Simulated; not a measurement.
# H2Na2Re2, a composed functional: a self-consistent calculation at fixed positions

Program: an electronic-structure code (development build), plane waves with its own PAW datasets. The cell is a known structure type with other elements put in, at an estimated volume. It was generated, and needn't be a real material.

## Input

Lengths are in Å, energies in eV and positions fractional. Keys for the starting density, mixing and convergence are left out.

```yaml
crystal:
  lattice:
    - [3.69215614, 0.0, 0.0]
    - [0.0, 3.68570463, 0.0]
    - [1.47895909, 0.0, 6.13731167]
  atoms:
    - { symbol: H, position: [0.937, 0.25, 0.227] }
    - { symbol: H, position: [0.063, 0.75, 0.773] }
    - { symbol: Na, position: [0.491, 0.25, 0.829] }
    - { symbol: Na, position: [0.509, 0.75, 0.171] }
    - { symbol: Re, position: [0.668, 0.25, 0.386] }
    - { symbol: Re, position: [0.332, 0.75, 0.614] }
kpoints:
  mp_grid: { grid: [5, 5, 3], shift: [0.5, 0.0, 0.0] }
magnetization:
  spin_polarized: false
scf:
  occupations: { method: fermi_dirac }
  lower_state_search: "off"
hamiltonian:
  pseudopotentials: { kind: paw }
  xc: { exchange: { rpw86: 0.62, rpbe: 0.38 }, correlation: lyp }
basis:
  ecutwfc: 420
```

## Result

- Free energy: -24818.9463 eV per cell, -4136.4910 eV per atom (its zero depends on the PAW datasets)
- Energy extrapolated to zero smearing: -24818.8974 eV per cell
- Valence electrons: 50
- k-points at the start of the run: 24
- Spin: not polarised

Electrons near each atom are the smooth valence density's integral over a sphere (radii in Å: H 0.66, Na 1.40, Re 1.40). The spheres may overlap, only waves up to 11 Å⁻¹ are summed, and the values aren't ionic charges.

| Atom | Electrons |
|---|---|
| H 1 | 1.24 |
| H 2 | 1.24 |
| Na 3 | 8.79 |
| Na 4 | 8.79 |
| Re 5 | 14.28 |
| Re 6 | 14.28 |

Long-wave Fourier components of the smooth valence density, as its integral over the cell times exp(-iG·r), in electrons:

| h k l | d, Å | Re | Im |
|---|---|---|---|
| 0 0 1 | 6.137 | -11.4 | 0.00 |
| 1 0 0 | 3.589 | -22.5 | 0.00 |
| 1 0 1 | 3.473 | 12.7 | 0.00 |
| 0 1 1 | 3.160 | -1.12 | 0.00 |
| 0 1 -1 | 3.160 | 1.12 | 0.00 |
| 0 0 2 | 3.069 | -6.41 | 0.00 |
| 1 0 -1 | 2.824 | -10.0 | 0.00 |
| 1 0 2 | 2.660 | -6.80 | 0.00 |
| 1 1 0 | 2.571 | 11.8 | 0.00 |
| 1 -1 0 | 2.571 | -11.8 | 0.00 |
| 1 1 1 | 2.528 | -16.6 | 0.00 |
| 1 -1 1 | 2.528 | 16.6 | 0.00 |
| 0 1 2 | 2.358 | 21.3 | 0.00 |
| 0 1 -2 | 2.358 | -21.3 | 0.00 |

This state isn't known to be the ground state.
